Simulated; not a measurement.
# Ca2SrSe6, r2SCAN: a self-consistent calculation at fixed positions

Program: an electronic-structure code (development build), plane waves with its own PAW datasets. The cell is a known structure type with other elements put in, at an estimated volume. It was generated, and needn't be a real material.

## Input

Lengths are in Å, energies in eV and positions fractional. Keys for the starting density, mixing and convergence are left out.

```yaml
crystal:
  lattice:
    - [0.0, 5.591311, 0.0]
    - [4.083072, 0.0, 0.0]
    - [2.041536, 2.795656, -10.90687]
  atoms:
    - { symbol: Ca, position: [0.32122, 0.82122, 0.35756] }
    - { symbol: Ca, position: [0.67878, 0.17878, 0.64244] }
    - { symbol: Sr, position: [0.0, 0.0, 0.0] }
    - { symbol: Se, position: [0.22643, 0.22643, 0.54714] }
    - { symbol: Se, position: [0.77357, 0.77357, 0.45286] }
    - { symbol: Se, position: [0.63881, 0.39568, 0.20864] }
    - { symbol: Se, position: [0.15255, 0.39568, 0.20864] }
    - { symbol: Se, position: [0.36119, 0.60432, 0.79136] }
    - { symbol: Se, position: [0.84745, 0.60432, 0.79136] }
kpoints:
  mp_grid: { grid: [4, 5, 2], shift: [0.5, 0.0, 0.0] }
magnetization:
  spin_polarized: false
scf:
  occupations: { method: fermi_dirac }
  lower_state_search: "off"
hamiltonian:
  pseudopotentials: { kind: paw }
  xc: r2scan
basis:
  ecutwfc: 500
```

## Result

- Free energy: -40077.8218 eV per cell, -4453.0913 eV per atom (its zero depends on the PAW datasets)
- Energy extrapolated to zero smearing: -40077.7049 eV per cell
- Valence electrons: 126
- k-points at the start of the run: 20
- Spin: not polarised

Electrons near each atom are the smooth valence density's integral over a sphere (radii in Å: Ca 1.40, Sr 1.40, Se 1.40). The spheres may overlap, only waves up to 11 Å⁻¹ are summed, and the values aren't ionic charges.

| Atom | Electrons |
|---|---|
| Ca 1 | 8.47 |
| Ca 2 | 8.47 |
| Sr 3 | 7.89 |
| Se 4 | 14.90 |
| Se 5 | 14.90 |
| Se 6 | 14.90 |
| Se 7 | 14.90 |
| Se 8 | 14.90 |
| Se 9 | 14.90 |

Long-wave Fourier components of the smooth valence density, as its integral over the cell times exp(-iG·r), in electrons:

| h k l | d, Å | Re | Im |
|---|---|---|---|
| 0 0 1 | 10.907 | -16.4 | 0.00 |
| 0 0 2 | 5.453 | -21.5 | 0.00 |
| 1 0 0 | 5.416 | 2.69 | 0.00 |
| 1 0 1 | 5.416 | 2.69 | 0.00 |
| 1 0 2 | 4.432 | 10.1 | 0.00 |
| 1 0 -1 | 4.432 | 10.1 | 0.00 |
| 0 1 0 | 4.013 | -24.5 | 0.00 |
| 0 1 1 | 4.013 | -24.5 | 0.00 |
| 0 0 3 | 3.636 | -32.3 | 0.00 |
| 0 1 2 | 3.560 | 1.04 | 0.00 |
| 0 1 -1 | 3.560 | 1.04 | 0.00 |
| 1 0 3 | 3.440 | 13.5 | 0.00 |
| 1 0 -2 | 3.440 | 13.5 | 0.00 |
| 1 1 1 | 3.297 | 18.3 | 0.00 |

This state isn't known to be the ground state.
